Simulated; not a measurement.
# TmTlS2, PBE: a self-consistent calculation at fixed positions

Program: an electronic-structure code (development build), plane waves with its own PAW datasets. The cell is a known structure type with other elements put in, then strained and with its atoms displaced. It was generated, and needn't be a real material.

## Input

Lengths are in Å, energies in eV and positions fractional. Keys for the starting density, mixing and convergence are left out.

```yaml
crystal:
  lattice:
    - [1.816729, 3.15983, -0.009832]
    - [-1.829795, 3.167374, -0.016512]
    - [0.012481, -0.028416, 6.815577]
  atoms:
    - { symbol: Tm, position: [0.989569, 0.017194, 0.00955] }
    - { symbol: Tl, position: [0.99768, 0.002605, 0.494909] }
    - { symbol: S, position: [0.369891, 0.301081, 0.244686] }
    - { symbol: S, position: [0.661754, 0.663867, 0.749626] }
kpoints:
  mp_grid: { grid: [6, 6, 3], shift: [0.5, 0.0, 0.5] }
magnetization:
  spin_polarized: false
scf:
  occupations: { method: fermi_dirac }
  lower_state_search: "off"
hamiltonian:
  pseudopotentials: { kind: paw }
  xc: pbe
basis:
  ecutwfc: 420
```

## Result

- Free energy: -26162.9336 eV per cell, -6540.7334 eV per atom (its zero depends on the PAW datasets)
- Energy extrapolated to zero smearing: -26162.7508 eV per cell
- Valence electrons: 48
- k-points at the start of the run: 54
- Spin: not polarised

Electrons near each atom are the smooth valence density's integral over a sphere (radii in Å: Tm 1.40, Tl 1.40, S 1.32). The spheres may overlap, only waves up to 11 Å⁻¹ are summed, and the values aren't ionic charges.

| Atom | Electrons |
|---|---|
| Tm 1 | 21.08 |
| Tl 2 | 11.40 |
| S 3 | 5.55 |
| S 4 | 5.44 |

Long-wave Fourier components of the smooth valence density, as the integral over the cell of the density times exp(-iG·r), in electrons:

| h k l | d, Å | Re | Im |
|---|---|---|---|
| 0 0 1 | 6.815 | 9.84 | -1.60 |
| 0 0 2 | 3.408 | 18.0 | -1.78 |
| 0 1 0 | 3.165 | 21.1 | -2.15 |
| 1 1 0 | 3.163 | 20.8 | -0.72 |
| 1 0 0 | 3.154 | 20.0 | 1.51 |
| 1 1 -1 | 2.879 | 4.37 | 0.53 |
| 0 1 -1 | 2.879 | 13.2 | -0.01 |
| 1 0 -1 | 2.863 | 12.4 | 1.60 |
| 0 1 1 | 2.862 | 4.11 | -3.28 |
| 1 0 1 | 2.861 | 4.86 | 0.12 |
| 1 1 1 | 2.860 | 13.0 | -1.65 |
| 1 1 -2 | 2.328 | 19.5 | 0.65 |
| 0 1 -2 | 2.328 | 19.7 | -0.10 |
| 1 0 -2 | 2.316 | 19.8 | 1.92 |

This state isn't known to be the ground state. Spin polarisation was switched off, and a magnetic state may lie much lower.
